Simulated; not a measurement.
# Lu6MoGe2, a composed functional: a self-consistent calculation at fixed positions

Program: an electronic-structure code (development build), plane waves with its own PAW datasets. The cell is a known structure type with other elements put in, at an estimated volume. It was generated, and needn't be a real material.

## Input

Lengths are in Å, energies in eV and positions fractional. Keys for the starting density, mixing and convergence are left out.

```yaml
crystal:
  lattice:
    - [3.859611, 6.68504, 0.0]
    - [-3.859611, 6.68504, 0.0]
    - [0.0, 0.0, 4.147075]
  atoms:
    - { symbol: Lu, position: [0.2407, 0.7593, 0.0] }
    - { symbol: Lu, position: [0.7593, 0.0, 0.0] }
    - { symbol: Lu, position: [0.0, 0.2407, 0.0] }
    - { symbol: Mo, position: [0.0, 0.0, 0.5] }
    - { symbol: Lu, position: [0.6041, 0.3959, 0.5] }
    - { symbol: Lu, position: [0.3959, 0.0, 0.5] }
    - { symbol: Lu, position: [0.0, 0.6041, 0.5] }
    - { symbol: Ge, position: [0.3333, 0.3334, 0.0] }
    - { symbol: Ge, position: [0.6667, 0.6666, 0.0] }
kpoints:
  mp_grid: { grid: [3, 3, 4], shift: [0.0, 0.0, 0.5] }
magnetization:
  spin_polarized: false
scf:
  occupations: { method: fermi_dirac }
  lower_state_search: "off"
hamiltonian:
  pseudopotentials: { kind: paw }
  xc: { exchange: { b88: 0.84, slater: 0.16 }, correlation: lyp }
basis:
  ecutwfc: 420
```

## Result

- Free energy: -101707.4892 eV per cell, -11300.8321 eV per atom (its zero depends on the PAW datasets)
- Energy extrapolated to zero smearing: -101707.3710 eV per cell
- Valence electrons: 192
- k-points at the start of the run: 8
- Spin: not polarised

Electrons near each atom are the smooth valence density's integral over a sphere (radii in Å: Lu 1.40, Mo 1.40, Ge 1.40). The spheres may overlap, only waves up to 11 Å⁻¹ are summed, and the values aren't ionic charges.

| Atom | Electrons |
|---|---|
| Lu 1 | 23.07 |
| Lu 2 | 23.07 |
| Lu 3 | 23.07 |
| Mo 4 | 12.94 |
| Lu 5 | 22.85 |
| Lu 6 | 22.85 |
| Lu 7 | 22.85 |
| Ge 8 | 13.06 |
| Ge 9 | 13.06 |

Long-wave Fourier components of the smooth valence density, as its integral over the cell times exp(-iG·r), in electrons:

| h k l | d, Å | Re | Im |
|---|---|---|---|
| 0 1 0 | 6.685 | 11.6 | 0.00 |
| 1 0 0 | 6.685 | 11.7 | 0.00 |
| 1 1 0 | 6.685 | 11.7 | 0.00 |
| 0 0 1 | 4.147 | 12.8 | 0.00 |
| 1 2 0 | 3.860 | -11.0 | -5.86 |
| 1 -1 0 | 3.860 | -11.0 | -5.86 |
| 2 1 0 | 3.860 | -11.0 | 5.86 |
| 0 1 1 | 3.524 | 12.2 | 0.00 |
| 0 1 -1 | 3.524 | 12.2 | 0.00 |
| 1 0 1 | 3.524 | 12.2 | 0.00 |
| 1 0 -1 | 3.524 | 12.2 | 0.00 |
| 1 1 1 | 3.524 | 12.2 | 0.00 |
| 1 1 -1 | 3.524 | 12.2 | 0.00 |
| 0 2 0 | 3.342 | 7.90 | 0.00 |

This state isn't known to be the ground state.
